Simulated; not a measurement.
# Si2GdAg2, PBE: a self-consistent calculation at fixed positions

Program: an electronic-structure code (development build), plane waves with its own PAW datasets. The cell is a known structure type with other elements put in, then strained and with its atoms displaced. It was generated, and needn't be a real material.

## Input

Lengths are in Å, energies in eV and positions fractional. Keys for the starting density, mixing and convergence are left out.

```yaml
crystal:
  lattice:
    - [0.045506, 4.176923, 0.047055]
    - [4.288819, 0.045506, -0.036739]
    - [2.214265, 2.050886, -5.422819]
  atoms:
    - { symbol: Si, position: [0.397748, 0.377304, 0.258456] }
    - { symbol: Si, position: [0.628342, 0.674357, 0.713921] }
    - { symbol: Gd, position: [0.991214, 0.005663, 0.032775] }
    - { symbol: Ag, position: [0.678303, 0.239306, 0.487974] }
    - { symbol: Ag, position: [0.279496, 0.744227, 0.488423] }
kpoints:
  mp_grid: { grid: [5, 5, 4], shift: [0.0, 0.5, 0.0] }
magnetization:
  spin_polarized: false
scf:
  occupations: { method: fermi_dirac }
  lower_state_search: "off"
hamiltonian:
  pseudopotentials: { kind: paw }
  xc: pbe
basis:
  ecutwfc: 420
```

## Result

- Free energy: -25777.2219 eV per cell, -5155.4444 eV per atom (its zero depends on the PAW datasets)
- Energy extrapolated to zero smearing: -25776.7698 eV per cell
- Valence electrons: 64
- k-points at the start of the run: 51
- Spin: not polarised

Electrons near each atom are the smooth valence density's integral over a sphere (radii in Å: Si 1.40, Gd 1.40, Ag 1.40). The spheres may overlap, only waves up to 11 Å⁻¹ are summed, and the values aren't ionic charges.

| Atom | Electrons |
|---|---|
| Si 1 | 3.92 |
| Si 2 | 3.56 |
| Gd 3 | 15.77 |
| Ag 4 | 18.64 |
| Ag 5 | 18.50 |

Long-wave Fourier components of the smooth valence density, as its integral over the cell times exp(-iG·r), in electrons:

| h k l | d, Å | Re | Im |
|---|---|---|---|
| 0 0 1 | 5.426 | -19.3 | -5.57 |
| 0 1 1 | 4.012 | 9.17 | -2.97 |
| 0 1 0 | 3.964 | 10.9 | -0.04 |
| 1 0 0 | 3.927 | 0.68 | -0.30 |
| 1 0 1 | 3.868 | 19.4 | -0.01 |
| 1 1 1 | 3.025 | -10.6 | -8.47 |
| 1 -1 0 | 2.959 | -11.4 | -0.82 |
| 0 1 2 | 2.789 | 10.7 | -4.17 |
| 1 0 -1 | 2.765 | 18.0 | 2.76 |
| 0 1 -1 | 2.741 | 10.6 | 1.30 |
| 0 0 2 | 2.713 | 30.2 | -0.70 |
| 1 0 2 | 2.704 | 3.26 | -5.30 |
| 1 1 0 | 2.646 | 30.3 | 4.20 |
| 1 1 2 | 2.637 | 28.5 | 3.46 |

This state isn't known to be the ground state.
